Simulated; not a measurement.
# O4Na2Mn2, r2SCAN +U: a self-consistent calculation at fixed positions

Program: an electronic-structure code (development build), plane waves with its own PAW datasets. The cell is a slab in vacuum. It was generated, and needn't be a real material.

## Input

Lengths are in Å, energies in eV and positions fractional. Keys for the starting density, mixing and convergence are left out.

```yaml
crystal:
  lattice:
    - [2.851374, 0.0, 0.0]
    - [0.008549, -4.740928, 0.0]
    - [0.0, 0.0, 18.44167]
  atoms:
    - { symbol: O, position: [0.266962, 0.766992, 0.058733] }
    - { symbol: O, position: [0.675153, 0.241035, 0.289023] }
    - { symbol: Na, position: [0.222765, 0.225796, 0.043762] }
    - { symbol: Na, position: [0.766809, 0.729544, 0.297945] }
    - { symbol: O, position: [0.277411, 0.797315, 0.201038] }
    - { symbol: O, position: [0.756436, 0.24773, 0.149694] }
    - { symbol: Mn, position: [0.257397, 0.228495, 0.212245] }
    - { symbol: Mn, position: [0.755986, 0.747611, 0.130387] }
kpoints:
  mp_grid: { grid: [6, 4, 1], shift: [0.0, 0.5, 0.0] }
magnetization:
  spin_polarized: false
scf:
  occupations: { method: fermi_dirac, width: 0.072 }
  lower_state_search: "off"
hamiltonian:
  pseudopotentials: { kind: paw }
  xc: r2scan
  hubbard:
    projectors: all-electron-ortho-atomic
    sites: [{ species: Mn, l: d, u_eff: 1.74 }]
basis:
  ecutwfc: 500
```

## Result

- Free energy: -13055.3694 eV per cell, -1631.9212 eV per atom (its zero depends on the PAW datasets)
- Energy extrapolated to zero smearing: -13055.3429 eV per cell
- Valence electrons: 72
- k-points at the start of the run: 12
- Spin: not polarised

Electrons near each atom are the smooth valence density's integral over a sphere (radii in Å: O 0.95, Na 1.40, Mn 1.40). The spheres may overlap, only waves up to 11 Å⁻¹ are summed, and the values aren't ionic charges.

| Atom | Electrons |
|---|---|
| O 1 | 5.68 |
| O 2 | 5.64 |
| Na 3 | 8.38 |
| Na 4 | 8.40 |
| O 5 | 5.75 |
| O 6 | 5.79 |
| Mn 7 | 15.50 |
| Mn 8 | 15.03 |

Eigenvalues of the Hubbard occupation matrices (for one spin):

- Mn 7 3d: 0.20 0.21 0.35 0.94 0.97
- Mn 8 3d: 0.14 0.24 0.35 0.97 0.98

Long-wave Fourier components of the smooth valence density, as the integral over the cell of the density times exp(-iG·r), in electrons:

| h k l | d, Å | Re | Im |
|---|---|---|---|
| 0 0 1 | 18.442 | 29.0 | -54.6 |
| 0 0 2 | 9.221 | -20.9 | -30.6 |
| 0 0 3 | 6.147 | -10.7 | 1.49 |
| 0 1 0 | 4.741 | 4.26 | -0.08 |
| 0 0 4 | 4.610 | 2.14 | -4.09 |
| 0 1 1 | 4.592 | 2.03 | -1.81 |
| 0 1 -1 | 4.592 | 3.23 | 4.11 |
| 0 1 2 | 4.216 | 1.78 | 0.82 |
| 0 1 -2 | 4.216 | -3.44 | 6.55 |
| 0 1 3 | 3.754 | 8.24 | -0.36 |
| 0 1 -3 | 3.754 | -11.5 | -1.40 |
| 0 0 5 | 3.688 | -3.07 | -4.35 |
| 0 1 4 | 3.305 | 8.51 | -12.5 |
| 0 1 -4 | 3.305 | -4.91 | -15.8 |

A later search on this cell and these settings reached a state 5.9 meV per atom lower, so the state above isn't the ground state. Spin polarisation was switched off, and a magnetic state may lie much lower.
